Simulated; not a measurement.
# NiO2Ag2, revPBE with spin-orbit coupling: a self-consistent calculation at fixed positions

Program: an electronic-structure code (development build), plane waves with its own PAW datasets. The cell is strained, with displaced atoms. It was generated, and needn't be a real material.

## Input

Lengths are in Å, energies in eV and positions fractional. Keys for the starting density, mixing and convergence are left out.

```yaml
crystal:
  lattice:
    - [0.1036, 2.88998, 0.088086]
    - [2.504141, -1.355269, -0.168867]
    - [-0.403086, 1.172407, -8.117787]
  atoms:
    - { symbol: Ni, position: [0.980879, 0.966595, 0.999121], spin: 2, spin_axis: [0.03581, 0.99889, 0.03045] }
    - { symbol: O, position: [0.391485, 0.686644, 0.875004] }
    - { symbol: O, position: [0.615922, 0.359219, 0.121455] }
    - { symbol: Ag, position: [0.780167, 0.213108, 0.642566] }
    - { symbol: Ag, position: [0.201472, 0.756694, 0.355411] }
kpoints:
  mp_grid: { grid: [7, 7, 3], shift: [0.0, 0.0, 0.0] }
magnetization:
  noncollinear: true
  spin_orbit: true
scf:
  occupations: { method: fermi_dirac }
hamiltonian:
  pseudopotentials: { kind: paw_fr }
  xc: revpbe
basis:
  ecutwfc: 420
```

## Result

- Free energy: -22174.9562 eV per cell, -4434.9912 eV per atom (its zero depends on the PAW datasets)
- Energy extrapolated to zero smearing: -22174.9150 eV per cell
- Valence electrons: 68
- k-points at the start of the run: 147
- Spin: spinor wavefunctions
- Total spin moment of the cell: about (0.0, 0.7, 0.0) μB

Electrons near each atom are the smooth valence density's integral over a sphere (radii in Å: Ni 1.38, O 0.95, Ag 1.40). The spheres may overlap, only waves up to 11 Å⁻¹ are summed, and the values aren't ionic charges. The spin moments are the program's own, under a smooth weight round each atom that overlaps its neighbours', so an atom can show some of a neighbour's spin and they needn't add up to the total.

| Atom | Electrons | Spin moment (x, y, z), μB |
|---|---|---|
| Ni 1 | 18.41 | 0.02, 0.54, 0.02 |
| O 2 | 5.62 | 0.00, 0.11, 0.00 |
| O 3 | 5.62 | 0.00, 0.11, 0.00 |
| Ag 4 | 18.03 | 0.00, 0.00, 0.00 |
| Ag 5 | 18.01 | 0.00, 0.00, 0.00 |

Long-wave Fourier components of the smooth valence density, as the integral over the cell of the density times exp(-iG·r), in electrons:

| h k l | d, Å | Re | Im |
|---|---|---|---|
| 0 0 1 | 8.161 | 3.26 | 0.05 |
| 0 0 2 | 4.081 | 8.52 | 0.09 |
| 0 0 3 | 2.720 | 28.3 | 0.43 |
| 1 0 0 | 2.579 | 11.8 | 1.95 |
| 0 1 0 | 2.554 | 11.1 | 3.44 |
| 1 0 1 | 2.531 | -8.43 | 0.27 |
| 0 1 -1 | 2.440 | -4.66 | 0.55 |
| 0 1 1 | 2.435 | 19.1 | 5.02 |
| 1 -1 0 | 2.430 | -8.76 | -0.49 |
| 1 -1 1 | 2.393 | 11.8 | -1.96 |
| 1 0 -1 | 2.393 | 17.1 | 2.27 |
| 1 0 2 | 2.283 | 33.4 | 2.73 |
| 1 -1 -1 | 2.271 | 32.5 | -1.40 |
| 1 -1 2 | 2.182 | 15.4 | -2.09 |

This state isn't known to be the ground state.
